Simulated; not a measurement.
# Br6Rb2YRu, r2SCAN: a self-consistent calculation at fixed positions

Program: an electronic-structure code (development build), plane waves with its own PAW datasets. The cell is a known structure type with other elements put in, at an estimated volume. It was generated, and needn't be a real material.

## Input

Lengths are in Å, energies in eV and positions fractional. Keys for the starting density, mixing and convergence are left out.

```yaml
crystal:
  lattice:
    - [0.0, 5.25826, 5.25826]
    - [5.25826, 0.0, 5.25826]
    - [5.25826, 5.25826, 0.0]
  atoms:
    - { symbol: Br, position: [0.7343, 0.2657, 0.2657] }
    - { symbol: Br, position: [0.2657, 0.7343, 0.2657] }
    - { symbol: Br, position: [0.2657, 0.7343, 0.7343] }
    - { symbol: Br, position: [0.7343, 0.2657, 0.7343] }
    - { symbol: Br, position: [0.2657, 0.2657, 0.7343] }
    - { symbol: Br, position: [0.7343, 0.7343, 0.2657] }
    - { symbol: Rb, position: [0.25, 0.25, 0.25] }
    - { symbol: Rb, position: [0.75, 0.75, 0.75] }
    - { symbol: "Y", position: [0.0, 0.0, 0.0] }
    - { symbol: Ru, position: [0.5, 0.5, 0.5] }
kpoints:
  mp_grid: { grid: [3, 3, 3], shift: [0.0, 0.0, 0.0] }
magnetization:
  spin_polarized: false
scf:
  occupations: { method: methfessel_paxton, width: 0.0959 }
  lower_state_search: "off"
hamiltonian:
  pseudopotentials: { kind: paw }
  xc: r2scan
basis:
  ecutwfc: 500
```

## Result

- Free energy: -33077.3674 eV per cell, -3307.7367 eV per atom (its zero depends on the PAW datasets)
- Energy extrapolated to zero smearing: -33077.3652 eV per cell
- Valence electrons: 87
- k-points at the start of the run: 4
- Spin: not polarised

Electrons near each atom are the smooth valence density's integral over a sphere (radii in Å: Br 1.40, Rb 1.40, Y 1.40, Ru 1.40). The spheres may overlap, only waves up to 11 Å⁻¹ are summed, and the values aren't ionic charges.

| Atom | Electrons |
|---|---|
| Br 1 | 6.24 |
| Br 2 | 6.24 |
| Br 3 | 6.24 |
| Br 4 | 6.24 |
| Br 5 | 6.24 |
| Br 6 | 6.24 |
| Rb 7 | 7.44 |
| Rb 8 | 7.44 |
| Y 9 | 8.82 |
| Ru 10 | 15.38 |

Long-wave Fourier components of the smooth valence density, as its integral over the cell times exp(-iG·r), in electrons:

| h k l | d, Å | Re | Im |
|---|---|---|---|
| 0 0 1 | 6.072 | -8.66 | 0.00 |
| 0 1 0 | 6.072 | -8.66 | 0.00 |
| 1 0 0 | 6.072 | -8.66 | 0.00 |
| 1 1 1 | 6.072 | -8.66 | 0.00 |
| 0 1 1 | 5.258 | 19.0 | 0.00 |
| 1 0 1 | 5.258 | 19.0 | 0.00 |
| 1 1 0 | 5.258 | 19.0 | 0.00 |
| 0 1 -1 | 3.718 | 20.5 | 0.00 |
| 1 0 -1 | 3.718 | 20.5 | 0.00 |
| 1 1 2 | 3.718 | 20.5 | 0.00 |
| 1 -1 0 | 3.718 | 20.5 | 0.00 |
| 1 2 1 | 3.718 | 20.5 | 0.00 |
| 2 1 1 | 3.718 | 20.5 | 0.00 |
| 0 1 2 | 3.171 | -4.10 | 0.00 |

This state isn't known to be the ground state.
